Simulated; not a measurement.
# N4Er2Cu2I2Ba2H2, a composed functional +U: a self-consistent calculation at fixed positions

Program: an electronic-structure code (development build), plane waves with its own PAW datasets. The cell is a stack of two films. It was generated, and needn't be a real material.

## Input

Lengths are in Å, energies in eV and positions fractional. Keys for the starting density, mixing and convergence are left out.

```yaml
crystal:
  lattice:
    - [4.772572, 0.011144, -0.041388]
    - [0.017795, 7.82921, -0.079194]
    - [-0.087314, -0.104622, 10.192338]
  atoms:
    - { symbol: "N", position: [0.705822, 0.684934, 0.370523] }
    - { symbol: "N", position: [0.088871, 0.183979, 0.193915] }
    - { symbol: "N", position: [0.447956, 0.690303, 0.369572] }
    - { symbol: "N", position: [0.087854, 0.185526, 0.087755] }
    - { symbol: Er, position: [0.579774, 0.931278, 0.138823] }
    - { symbol: Er, position: [0.592517, 0.434164, 0.139963] }
    - { symbol: Cu, position: [0.08499, 0.191013, 0.364488] }
    - { symbol: Cu, position: [0.081901, 0.68533, 0.364868] }
    - { symbol: I, position: [0.28706, 0.967115, 0.609832] }
    - { symbol: I, position: [0.799611, 0.284184, 0.858174] }
    - { symbol: Ba, position: [0.300901, 0.451695, 0.607595] }
    - { symbol: Ba, position: [0.796372, 0.797883, 0.857297] }
    - { symbol: H, position: [0.790154, 0.625816, 0.608217] }
    - { symbol: H, position: [0.294028, 0.626073, 0.858488] }
kpoints:
  mp_grid: { grid: [4, 3, 2], shift: [0.5, 0.5, 0.5] }
magnetization:
  spin_polarized: false
scf:
  occupations: { method: fermi_dirac }
hamiltonian:
  pseudopotentials: { kind: paw }
  xc: { exchange: r2scan, correlation: pbesol }
  hubbard:
    projectors: all-electron-ortho-atomic
    sites:
      - { species: Cu, l: d, u_eff: 5.31 }
      - { species: Er, l: f, u_eff: 3.89 }
basis:
  ecutwfc: 500
```

## Result

- Free energy: -66085.1042 eV per cell, -4720.3646 eV per atom (its zero depends on the PAW datasets)
- Energy extrapolated to zero smearing: -66085.0103 eV per cell
- Valence electrons: 158
- k-points at the start of the run: 12
- Spin: not polarised

Electrons near each atom are the smooth valence density's integral over a sphere (radii in Å: N 1.02, Er 1.40, Cu 1.40, I 1.40, Ba 1.40, H 0.66). The spheres may overlap, only waves up to 11 Å⁻¹ are summed, and the values aren't ionic charges.

| Atom | Electrons |
|---|---|
| N 1 | 5.37 |
| N 2 | 5.93 |
| N 3 | 5.44 |
| N 4 | 5.77 |
| Er 5 | 19.94 |
| Er 6 | 19.90 |
| Cu 7 | 18.71 |
| Cu 8 | 19.25 |
| I 9 | 15.09 |
| I 10 | 15.13 |
| Ba 11 | 7.31 |
| Ba 12 | 7.33 |
| H 13 | 0.61 |
| H 14 | 0.61 |

Eigenvalues of the Hubbard occupation matrices (for one spin):

- Er 5 4f: 0.00 0.99 0.99 0.99 1.00 1.00 1.00
- Er 6 4f: 0.00 0.99 0.99 0.99 1.00 1.00 1.00
- Cu 7 3d: 0.96 0.98 0.98 1.00 1.00
- Cu 8 3d: 0.93 0.96 0.96 1.00 1.00

Long-wave Fourier components of the smooth valence density, as its integral over the cell times exp(-iG·r), in electrons:

| h k l | d, Å | Re | Im |
|---|---|---|---|
| 0 0 1 | 10.190 | -2.42 | -37.2 |
| 0 1 0 | 7.828 | 4.44 | -4.94 |
| 0 1 -1 | 6.269 | -5.77 | -19.4 |
| 0 1 1 | 6.148 | 2.81 | -12.0 |
| 0 0 2 | 5.095 | -13.2 | -0.25 |
| 1 0 0 | 4.772 | 1.23 | -0.27 |
| 1 0 -1 | 4.350 | -21.6 | 40.5 |
| 0 1 -2 | 4.310 | 5.48 | 17.1 |
| 1 0 1 | 4.293 | -25.8 | 42.7 |
| 0 1 2 | 4.231 | -2.48 | -12.0 |
| 1 1 0 | 4.082 | 3.56 | -25.6 |
| 1 -1 0 | 4.067 | -0.06 | 1.58 |
| 0 2 0 | 3.914 | -11.8 | 5.08 |
| 1 1 -1 | 3.823 | 8.85 | -4.92 |

This state isn't known to be the ground state.
